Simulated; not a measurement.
# TiInPd2, PBE: a self-consistent calculation at fixed positions

Program: an electronic-structure code (development build), plane waves with its own PAW datasets. The cell is a known structure type with other elements put in, then strained and with its atoms displaced. It was generated, and needn't be a real material.

## Input

Lengths are in Å, energies in eV and positions fractional. Keys for the starting density, mixing and convergence are left out.

```yaml
crystal:
  lattice:
    - [-0.012696, 3.201353, 3.16757]
    - [2.86812, 0.01633, 3.138544]
    - [2.859673, 3.16388, 0.024777]
  atoms:
    - { symbol: Ti, position: [0.485637, 0.508617, 0.493078] }
    - { symbol: In, position: [0.011001, 0.978323, 0.997659] }
    - { symbol: Pd, position: [0.241534, 0.245809, 0.260587] }
    - { symbol: Pd, position: [0.74982, 0.74751, 0.73993] }
kpoints:
  mp_grid: { grid: [5, 5, 5], shift: [0.5, 0.0, 0.0] }
magnetization:
  spin_polarized: false
scf:
  occupations: { method: fermi_dirac }
  lower_state_search: "off"
hamiltonian:
  pseudopotentials: { kind: paw }
  xc: pbe
basis:
  ecutwfc: 420
```

## Result

- Free energy: -22044.5027 eV per cell, -5511.1257 eV per atom (its zero depends on the PAW datasets)
- Energy extrapolated to zero smearing: -22044.4546 eV per cell
- Valence electrons: 61
- k-points at the start of the run: 63
- Spin: not polarised

Electrons near each atom are the smooth valence density's integral over a sphere (radii in Å: Ti 1.40, In 1.40, Pd 1.40). The spheres may overlap, only waves up to 11 Å⁻¹ are summed, and the values aren't ionic charges.

| Atom | Electrons |
|---|---|
| Ti 1 | 11.14 |
| In 2 | 12.01 |
| Pd 3 | 17.70 |
| Pd 4 | 17.69 |

Long-wave Fourier components of the smooth valence density, as the integral over the cell of the density times exp(-iG·r), in electrons:

| h k l | d, Å | Re | Im |
|---|---|---|---|
| 1 0 0 | 3.553 | 1.12 | -1.33 |
| 1 1 1 | 3.533 | 1.29 | 0.10 |
| 0 1 0 | 3.512 | 0.48 | 1.62 |
| 0 0 1 | 3.499 | -1.28 | -0.22 |
| 1 0 1 | 3.174 | -8.82 | -0.03 |
| 1 1 0 | 3.140 | -8.70 | -0.36 |
| 0 1 1 | 2.870 | -8.29 | 0.58 |
| 2 1 1 | 2.252 | 28.3 | 2.28 |
| 0 1 -1 | 2.214 | 27.7 | 0.51 |
| 1 -1 0 | 2.136 | 26.4 | -0.20 |
| 1 1 2 | 2.122 | 26.2 | 1.84 |
| 1 0 -1 | 2.120 | 26.2 | 0.27 |
| 1 2 1 | 2.117 | 26.1 | 2.31 |
| 2 0 1 | 1.906 | 0.16 | -1.54 |

This state isn't known to be the ground state.
